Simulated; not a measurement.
# Ca2F2Cl2, PBE: a self-consistent calculation at fixed positions

Program: an electronic-structure code (development build), plane waves with its own PAW datasets. The cell is a known structure type with other elements put in, then strained and with its atoms displaced. It was generated, and needn't be a real material.

## Input

Lengths are in Å, energies in eV and positions fractional. Keys for the starting density, mixing and convergence are left out.

```yaml
crystal:
  lattice:
    - [4.125468, -0.008523, -0.016844]
    - [-0.008523, 4.110706, -0.048746]
    - [-0.027696, -0.080152, 6.738592]
  atoms:
    - { symbol: Ca, position: [0.23354, 0.244517, 0.214558] }
    - { symbol: Ca, position: [0.77012, 0.730203, 0.761996] }
    - { symbol: F, position: [0.701802, 0.240357, 0.982155] }
    - { symbol: F, position: [0.235113, 0.746267, 0.992977] }
    - { symbol: Cl, position: [0.267693, 0.205152, 0.65335] }
    - { symbol: Cl, position: [0.761432, 0.727134, 0.347035] }
kpoints:
  mp_grid: { grid: [4, 5, 3], shift: [0.5, 0.5, 0.5] }
magnetization:
  spin_polarized: false
scf:
  occupations: { method: fermi_dirac }
  lower_state_search: "off"
hamiltonian:
  pseudopotentials: { kind: paw }
  xc: pbe
basis:
  ecutwfc: 420
```

## Result

- Free energy: -7422.1686 eV per cell, -1237.0281 eV per atom (its zero depends on the PAW datasets)
- Energy extrapolated to zero smearing: -7422.1686 eV per cell
- Valence electrons: 48
- k-points at the start of the run: 30
- Spin: not polarised

Electrons near each atom are the smooth valence density's integral over a sphere (radii in Å: Ca 1.40, F 0.96, Cl 1.28). The spheres may overlap, only waves up to 11 Å⁻¹ are summed, and the values aren't ionic charges.

| Atom | Electrons |
|---|---|
| Ca 1 | 8.27 |
| Ca 2 | 8.30 |
| F 3 | 6.68 |
| F 4 | 6.68 |
| Cl 5 | 6.25 |
| Cl 6 | 6.25 |

Long-wave Fourier components of the smooth valence density, as its integral over the cell times exp(-iG·r), in electrons:

| h k l | d, Å | Re | Im |
|---|---|---|---|
| 0 0 1 | 6.737 | 8.99 | 1.28 |
| 1 0 0 | 4.125 | 0.12 | -0.25 |
| 0 1 0 | 4.110 | 0.28 | 0.11 |
| 0 1 -1 | 3.546 | 4.90 | -1.52 |
| 1 0 -1 | 3.531 | 4.71 | -0.53 |
| 1 0 1 | 3.505 | -6.55 | -1.86 |
| 0 1 1 | 3.472 | -5.14 | -0.40 |
| 0 0 2 | 3.369 | -2.69 | 0.11 |
| 1 -1 0 | 2.918 | 6.50 | -4.72 |
| 1 1 0 | 2.905 | -7.08 | 1.02 |
| 1 1 -1 | 2.690 | 12.6 | 2.08 |
| 1 -1 1 | 2.688 | -9.80 | -1.55 |
| 1 -1 -1 | 2.667 | -14.0 | 0.33 |
| 1 1 1 | 2.646 | 11.0 | 3.30 |

This state isn't known to be the ground state.
